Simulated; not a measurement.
# RhF4, a composed functional: a self-consistent calculation at fixed positions

Program: an electronic-structure code (development build), plane waves with its own PAW datasets. The system is an isolated atom, molecule or cluster in a periodic box.

## Input

Lengths are in Å, energies in eV and positions fractional. Keys for the starting density, mixing and convergence are left out.

```yaml
crystal:
  lattice:
    - [9.491671, 0.0, 0.0]
    - [0.0, 9.491671, 0.0]
    - [0.0, 0.0, 9.491671]
  atoms:
    - { symbol: Rh, position: [0.5, 0.5, 0.5], spin: 1 }
    - { symbol: F, position: [0.625035417, 0.625035417, 0.625035417] }
    - { symbol: F, position: [0.625035417, 0.374964583, 0.374964583] }
    - { symbol: F, position: [0.374964583, 0.625035417, 0.374964583] }
    - { symbol: F, position: [0.374964583, 0.374964583, 0.625035417] }
kpoints:
  mp_grid: { grid: [1, 1, 1], shift: [0.0, 0.0, 0.0] }
magnetization:
  spin_polarized: true
scf:
  occupations: { method: gaussian, width: 0.0514 }
hamiltonian:
  pseudopotentials: { kind: paw }
  xc: { exchange: r2scan, correlation: pbe }
basis:
  ecutwfc: 500
```

## Result

- Free energy: -9646.3339 eV per cell, -1929.2668 eV per atom (its zero depends on the PAW datasets)
- Energy extrapolated to zero smearing: -9646.3339 eV per cell
- Valence electrons: 45
- k-points at the start of the run: 1
- Spin: collinear
- Total spin moment of the cell: about 5.0 μB

Electrons near each atom are the smooth valence density's integral over a sphere (radii in Å: Rh 1.40, F 0.96). The spheres may overlap, only waves up to 11 Å⁻¹ are summed, and the values aren't ionic charges. The spin moments are the program's own, from other spheres that don't overlap.

| Atom | Electrons | Spin moment, μB |
|---|---|---|
| Rh 1 | 15.51 | 2.65 |
| F 2 | 6.58 | 0.45 |
| F 3 | 6.58 | 0.45 |
| F 4 | 6.58 | 0.45 |
| F 5 | 6.58 | 0.45 |

Long-wave Fourier components of the smooth valence density, as its integral over the cell times exp(-iG·r), in electrons:

| h k l | d, Å | Re | Im |
|---|---|---|---|
| 0 0 1 | 9.492 | -35.1 | 0.00 |
| 0 1 0 | 9.492 | -35.1 | 0.00 |
| 1 0 0 | 9.492 | -35.1 | 0.00 |
| 0 1 1 | 6.712 | 28.2 | 0.00 |
| 0 1 -1 | 6.712 | 28.2 | 0.00 |
| 1 0 1 | 6.712 | 28.2 | 0.00 |
| 1 0 -1 | 6.712 | 28.2 | 0.00 |
| 1 1 0 | 6.712 | 28.2 | 0.00 |
| 1 -1 0 | 6.712 | 28.2 | 0.00 |
| 1 1 1 | 5.480 | -23.2 | -9.37 |
| 1 1 -1 | 5.480 | -23.2 | 9.37 |
| 1 -1 1 | 5.480 | -23.2 | 9.37 |
| 1 -1 -1 | 5.480 | -23.2 | -9.37 |
| 0 0 2 | 4.746 | 13.3 | 0.00 |

This state isn't known to be the ground state.
